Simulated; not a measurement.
# Cu2, a composed functional: a self-consistent calculation at fixed positions

Program: an electronic-structure code (development build), plane waves with its own PAW datasets. The cell is a known structure type with other elements put in, at an estimated volume. It was generated, and needn't be a real material.

## Input

Lengths are in Å, energies in eV and positions fractional. Keys for the starting density, mixing and convergence are left out.

```yaml
crystal:
  lattice:
    - [1.416349, 2.453184, 0.0]
    - [-1.416349, 2.453184, 0.0]
    - [0.0, 0.0, 4.493907]
  atoms:
    - { symbol: Cu, position: [0.33333, 0.33334, 0.25], spin: 1.0 }
    - { symbol: Cu, position: [0.66666, 0.66667, 0.75], spin: 1.0 }
kpoints:
  mp_grid: { grid: [4, 4, 2], shift: [0, 0, 0] }
magnetization:
  spin_polarized: true
scf:
  occupations: { method: fermi_dirac }
hamiltonian:
  pseudopotentials: { kind: paw }
  xc:
    exchange: pbe
    correlation: pbe
    exx: { coeff: 0.235, omega: 0.13 }
basis:
  ecutwfc: 420
```

## Result

The hybrid ran on the mesh above. Its free energy and density were then corrected to a 7×7×4 mesh, by adding the change that a PBE run showed between the two meshes.

- Free energy: -13248.0111 eV per cell, -6624.0056 eV per atom (its zero depends on the PAW datasets)
- Valence electrons: 38
- k-points at the start of the run: 8
- Spin: collinear, with every site's spin moment under 0.01 μB

Electrons near each atom are the smooth valence density's integral over a sphere (radii in Å: Cu 1.40). The spheres may overlap, only waves up to 11 Å⁻¹ are summed, and the values aren't ionic charges.

| Atom | Electrons |
|---|---|
| Cu 1 | 18.16 |
| Cu 2 | 18.16 |

Long-wave Fourier components of the smooth valence density, as its integral over the cell times exp(-iG·r), in electrons:

| h k l | d, Å | Re | Im |
|---|---|---|---|
| 0 1 0 | 2.453 | -13.1 | 0.00 |
| 1 0 0 | 2.453 | -13.1 | 0.00 |
| 1 1 0 | 2.453 | -13.1 | 0.00 |
| 0 0 2 | 2.247 | -24.9 | 0.00 |
| 0 1 1 | 2.153 | -20.9 | 0.00 |
| 0 1 -1 | 2.153 | 20.9 | 0.00 |
| 1 0 1 | 2.153 | -20.9 | 0.00 |
| 1 0 -1 | 2.153 | 20.9 | 0.00 |
| 1 1 1 | 2.153 | 20.9 | 0.00 |
| 1 1 -1 | 2.153 | -20.9 | 0.00 |
| 0 1 2 | 1.657 | 9.71 | 0.00 |
| 0 1 -2 | 1.657 | 9.71 | 0.00 |
| 1 0 2 | 1.657 | 9.71 | 0.00 |
| 1 0 -2 | 1.657 | 9.71 | 0.00 |

This state isn't known to be the ground state.
